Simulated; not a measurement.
# TlCs2BrF5Mo, r2SCAN: a self-consistent calculation at fixed positions

Program: an electronic-structure code (development build), plane waves with its own PAW datasets. The cell is a crystal's, with a point defect. It was generated, and needn't be a real material.

## Input

Lengths are in Å, energies in eV and positions fractional. Keys for the starting density, mixing and convergence are left out.

```yaml
crystal:
  lattice:
    - [0.07252, 4.868617, 4.967394]
    - [4.942702, 0.082765, 4.957148]
    - [4.885027, 4.800697, 0.14044]
  atoms:
    - { symbol: Tl, position: [0.490225, 0.484274, 0.490738] }
    - { symbol: Cs, position: [0.259261, 0.27141, 0.231521] }
    - { symbol: Cs, position: [0.744389, 0.73117, 0.753264] }
    - { symbol: Br, position: [0.775347, 0.265154, 0.193448] }
    - { symbol: F, position: [0.206161, 0.757248, 0.234574] }
    - { symbol: F, position: [0.259593, 0.742964, 0.802884] }
    - { symbol: F, position: [0.799232, 0.196154, 0.795201] }
    - { symbol: F, position: [0.203893, 0.219505, 0.804274] }
    - { symbol: F, position: [0.744049, 0.781376, 0.252826] }
    - { symbol: Mo, position: [0.022217, 0.003821, 0.000296] }
kpoints:
  mp_grid: { grid: [3, 3, 3], shift: [0.5, 0.0, 0.5] }
magnetization:
  spin_polarized: false
scf:
  occupations: { method: fermi_dirac }
  lower_state_search: "off"
hamiltonian:
  pseudopotentials: { kind: paw }
  xc: r2scan
basis:
  ecutwfc: 500
```

## Result

- Free energy: -34645.3075 eV per cell, -3464.5308 eV per atom (its zero depends on the PAW datasets)
- Energy extrapolated to zero smearing: -34645.1582 eV per cell
- Valence electrons: 87
- k-points at the start of the run: 14
- Spin: not polarised

Electrons near each atom are the smooth valence density's integral over a sphere (radii in Å: Tl 1.40, Cs 1.40, Br 1.40, F 0.96, Mo 1.40). The spheres may overlap, only waves up to 11 Å⁻¹ are summed, and the values aren't ionic charges.

| Atom | Electrons |
|---|---|
| Tl 1 | 11.26 |
| Cs 2 | 6.68 |
| Cs 3 | 6.70 |
| Br 4 | 6.57 |
| F 5 | 6.73 |
| F 6 | 6.69 |
| F 7 | 6.71 |
| F 8 | 6.75 |
| F 9 | 6.66 |
| Mo 10 | 12.82 |

Long-wave Fourier components of the smooth valence density, as its integral over the cell times exp(-iG·r), in electrons:

| h k l | d, Å | Re | Im |
|---|---|---|---|
| 1 1 1 | 5.718 | 11.0 | -3.08 |
| 1 0 0 | 5.607 | 6.06 | -3.12 |
| 0 1 0 | 5.588 | 3.53 | 0.38 |
| 0 0 1 | 5.502 | 10.3 | -0.04 |
| 1 1 0 | 4.889 | 21.2 | -1.58 |
| 0 1 1 | 4.876 | 23.6 | -0.39 |
| 1 0 1 | 4.792 | 21.7 | -1.20 |
| 1 2 1 | 3.499 | 14.8 | 5.11 |
| 2 1 1 | 3.476 | 11.6 | -4.69 |
| 1 1 2 | 3.422 | 16.8 | 1.63 |
| 1 -1 0 | 3.413 | 15.7 | 3.29 |
| 1 0 -1 | 3.408 | 15.9 | -4.18 |
| 0 1 -1 | 3.370 | 10.8 | -4.12 |
| 2 2 1 | 2.990 | -0.14 | -2.89 |

This state isn't known to be the ground state.
